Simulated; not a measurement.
# MgF6As4, PBE: a self-consistent calculation at fixed positions

Program: an electronic-structure code (development build), plane waves with its own PAW datasets. The cell is a known structure type with other elements put in, then strained and with its atoms displaced. It was generated, and needn't be a real material.

## Input

Lengths are in Å, energies in eV and positions fractional. Keys for the starting density, mixing and convergence are left out.

```yaml
crystal:
  lattice:
    - [3.45112, 6.115526, -0.000153]
    - [-3.62082, 6.213501, 0.044234]
    - [-0.02205, 0.012643, 3.645924]
  atoms:
    - { symbol: Mg, position: [0.003308, 0.991978, 0.002965] }
    - { symbol: F, position: [0.530158, 0.967998, 0.01174] }
    - { symbol: F, position: [0.928058, 0.555275, 0.989965] }
    - { symbol: F, position: [0.53071, 0.532117, 0.964214] }
    - { symbol: F, position: [0.191794, 0.629052, 0.533807] }
    - { symbol: F, position: [0.621213, 0.185735, 0.490011] }
    - { symbol: F, position: [0.180903, 0.196152, 0.507523] }
    - { symbol: As, position: [0.324936, 0.348706, 0.010629] }
    - { symbol: As, position: [0.794592, 0.395089, 0.503769] }
    - { symbol: As, position: [0.358439, 0.835746, 0.537002] }
    - { symbol: As, position: [0.816058, 0.81751, 0.479608] }
kpoints:
  mp_grid: { grid: [3, 3, 5], shift: [0.0, 0.5, 0.0] }
magnetization:
  spin_polarized: false
scf:
  occupations: { method: fermi_dirac }
  lower_state_search: "off"
hamiltonian:
  pseudopotentials: { kind: paw }
  xc: pbe
basis:
  ecutwfc: 420
```

## Result

- Free energy: -26190.5869 eV per cell, -2380.9624 eV per atom (its zero depends on the PAW datasets)
- Energy extrapolated to zero smearing: -26190.4901 eV per cell
- Valence electrons: 112
- k-points at the start of the run: 23
- Spin: not polarised

Electrons near each atom are the smooth valence density's integral over a sphere (radii in Å: Mg 1.40, F 0.96, As 1.40). The spheres may overlap, only waves up to 11 Å⁻¹ are summed, and the values aren't ionic charges.

| Atom | Electrons |
|---|---|
| Mg 1 | 8.86 |
| F 2 | 6.61 |
| F 3 | 6.61 |
| F 4 | 6.62 |
| F 5 | 6.63 |
| F 6 | 6.63 |
| F 7 | 6.63 |
| As 8 | 13.21 |
| As 9 | 13.49 |
| As 10 | 13.60 |
| As 11 | 13.56 |

Long-wave Fourier components of the smooth valence density, as its integral over the cell times exp(-iG·r), in electrons:

| h k l | d, Å | Re | Im |
|---|---|---|---|
| 0 1 0 | 6.207 | -2.91 | 2.56 |
| 1 1 0 | 6.163 | -3.25 | 1.18 |
| 1 0 0 | 6.061 | -3.12 | 0.48 |
| 0 0 1 | 3.646 | -14.2 | 2.92 |
| 1 2 0 | 3.595 | -0.48 | 1.00 |
| 1 -1 0 | 3.535 | 1.03 | -5.14 |
| 2 1 0 | 3.510 | -0.36 | -0.45 |
| 0 1 1 | 3.163 | -7.64 | -10.9 |
| 1 1 1 | 3.147 | -0.30 | 14.7 |
| 1 0 -1 | 3.134 | -7.52 | -8.22 |
| 1 1 -1 | 3.128 | -8.22 | 8.09 |
| 0 1 -1 | 3.124 | -2.86 | -6.77 |
| 1 0 1 | 3.114 | -0.63 | -11.1 |
| 0 2 0 | 3.103 | 0.81 | 20.2 |

This state isn't known to be the ground state.
